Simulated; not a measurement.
# In6Tm, PBE: a self-consistent calculation at fixed positions

Program: an electronic-structure code (development build), plane waves with its own PAW datasets. The cell is a crystal's, with a point defect. It was generated, and needn't be a real material.

## Input

Lengths are in Å, energies in eV and positions fractional. Keys for the starting density, mixing and convergence are left out.

```yaml
crystal:
  lattice:
    - [9.361208, -0.02018, -0.131864]
    - [-0.01009, 4.342277, -0.082944]
    - [-0.065932, -0.082944, 4.603075]
  atoms:
    - { symbol: In, position: [0.998545, 0.497983, 0.466499] }
    - { symbol: In, position: [0.523364, 0.422926, 0.519813] }
    - { symbol: In, position: [0.256591, 0.967026, 0.497795] }
    - { symbol: In, position: [0.743962, 0.037881, 0.484048] }
    - { symbol: In, position: [0.276473, 0.52708, 0.07829] }
    - { symbol: In, position: [0.753624, 0.523463, 0.986898] }
    - { symbol: Tm, position: [0.485692, 0.975287, 0.009694] }
kpoints:
  mp_grid: { grid: [2, 4, 4], shift: [0.0, 0.0, 0.5] }
magnetization:
  spin_polarized: false
scf:
  occupations: { method: fermi_dirac }
  lower_state_search: "off"
hamiltonian:
  pseudopotentials: { kind: paw }
  xc: pbe
basis:
  ecutwfc: 420
```

## Result

- Free energy: -46498.0970 eV per cell, -6642.5853 eV per atom (its zero depends on the PAW datasets)
- Energy extrapolated to zero smearing: -46497.8909 eV per cell
- Valence electrons: 101
- k-points at the start of the run: 16
- Spin: not polarised

Electrons near each atom are the smooth valence density's integral over a sphere (radii in Å: In 1.40, Tm 1.40). The spheres may overlap, only waves up to 11 Å⁻¹ are summed, and the values aren't ionic charges.

| Atom | Electrons |
|---|---|
| In 1 | 11.35 |
| In 2 | 11.62 |
| In 3 | 11.52 |
| In 4 | 11.51 |
| In 5 | 11.56 |
| In 6 | 11.45 |
| Tm 7 | 21.02 |

Long-wave Fourier components of the smooth valence density, as its integral over the cell times exp(-iG·r), in electrons:

| h k l | d, Å | Re | Im |
|---|---|---|---|
| 1 0 0 | 9.358 | -24.4 | 0.08 |
| 2 0 0 | 4.679 | -1.08 | 4.57 |
| 0 0 1 | 4.599 | -1.82 | -7.05 |
| 0 1 0 | 4.340 | -0.05 | 1.04 |
| 1 0 -1 | 4.175 | -14.0 | -0.65 |
| 1 0 1 | 4.082 | -23.1 | -3.05 |
| 1 -1 0 | 3.945 | -23.4 | -4.25 |
| 1 1 0 | 3.929 | -13.1 | -1.99 |
| 2 0 -1 | 3.328 | 0.16 | 5.71 |
| 2 0 1 | 3.234 | 3.59 | 9.91 |
| 0 1 -1 | 3.217 | -0.35 | 6.96 |
| 2 -1 0 | 3.190 | 3.29 | 5.30 |
| 2 1 0 | 3.174 | -1.28 | -1.47 |
| 3 0 0 | 3.119 | -9.71 | -1.69 |

This state isn't known to be the ground state.
